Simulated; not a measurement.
# YGa6, a composed functional: a self-consistent calculation at fixed positions

Program: an electronic-structure code (development build), plane waves with its own PAW datasets. The cell is a known structure type with other elements put in, at an estimated volume. It was generated, and needn't be a real material.

## Input

Lengths are in Å, energies in eV and positions fractional. Keys for the starting density, mixing and convergence are left out.

```yaml
crystal:
  lattice:
    - [5.171717, 0.0, 0.0]
    - [0.0, 5.171717, 0.0]
    - [0.0, 0.0, 5.171717]
  atoms:
    - { symbol: "Y", position: [0.5, 0.5, 0.5] }
    - { symbol: Ga, position: [0.293, 0.0, 0.0] }
    - { symbol: Ga, position: [0.0, 0.293, 0.0] }
    - { symbol: Ga, position: [0.707, 0.0, 0.0] }
    - { symbol: Ga, position: [0.0, 0.707, 0.0] }
    - { symbol: Ga, position: [0.0, 0.0, 0.293] }
    - { symbol: Ga, position: [0.0, 0.0, 0.707] }
kpoints:
  mp_grid: { grid: [2, 2, 2], shift: [0, 0, 0] }
magnetization:
  spin_polarized: false
scf:
  occupations: { method: fermi_dirac }
hamiltonian:
  pseudopotentials: { kind: paw }
  xc:
    exchange: pbe
    correlation: pbe
    exx: { coeff: 0.47, omega: 0.188 }
basis:
  ecutwfc: 420
```

## Result

The hybrid ran on the mesh above. Its free energy and density were then corrected to a 4×4×4 mesh, by adding the change that a PBE run showed between the two meshes.

- Free energy: -26546.3434 eV per cell, -3792.3348 eV per atom (its zero depends on the PAW datasets)
- Valence electrons: 89
- k-points at the start of the run: 4
- Spin: not polarised

Electrons near each atom are the smooth valence density's integral over a sphere (radii in Å: Y 1.40, Ga 1.40). The spheres may overlap, only waves up to 11 Å⁻¹ are summed, and the values aren't ionic charges.

| Atom | Electrons |
|---|---|
| Y 1 | 8.49 |
| Ga 2 | 13.37 |
| Ga 3 | 13.37 |
| Ga 4 | 13.37 |
| Ga 5 | 13.37 |
| Ga 6 | 13.37 |
| Ga 7 | 13.37 |

Long-wave Fourier components of the smooth valence density, as its integral over the cell times exp(-iG·r), in electrons:

| h k l | d, Å | Re | Im |
|---|---|---|---|
| 0 0 1 | 5.172 | 31.5 | 0.00 |
| 0 1 0 | 5.172 | 31.5 | 0.00 |
| 1 0 0 | 5.172 | 31.5 | 0.00 |
| 0 1 1 | 3.657 | 15.5 | 0.00 |
| 0 1 -1 | 3.657 | 15.5 | 0.00 |
| 1 0 1 | 3.657 | 15.5 | 0.00 |
| 1 0 -1 | 3.657 | 15.5 | 0.00 |
| 1 1 0 | 3.657 | 15.5 | 0.00 |
| 1 -1 0 | 3.657 | 15.5 | 0.00 |
| 1 1 1 | 2.986 | -19.7 | 0.00 |
| 1 1 -1 | 2.986 | -19.7 | 0.00 |
| 1 -1 1 | 2.986 | -19.7 | 0.00 |
| 1 -1 -1 | 2.986 | -19.7 | 0.00 |
| 0 0 2 | 2.586 | 23.3 | 0.00 |

This state isn't known to be the ground state.
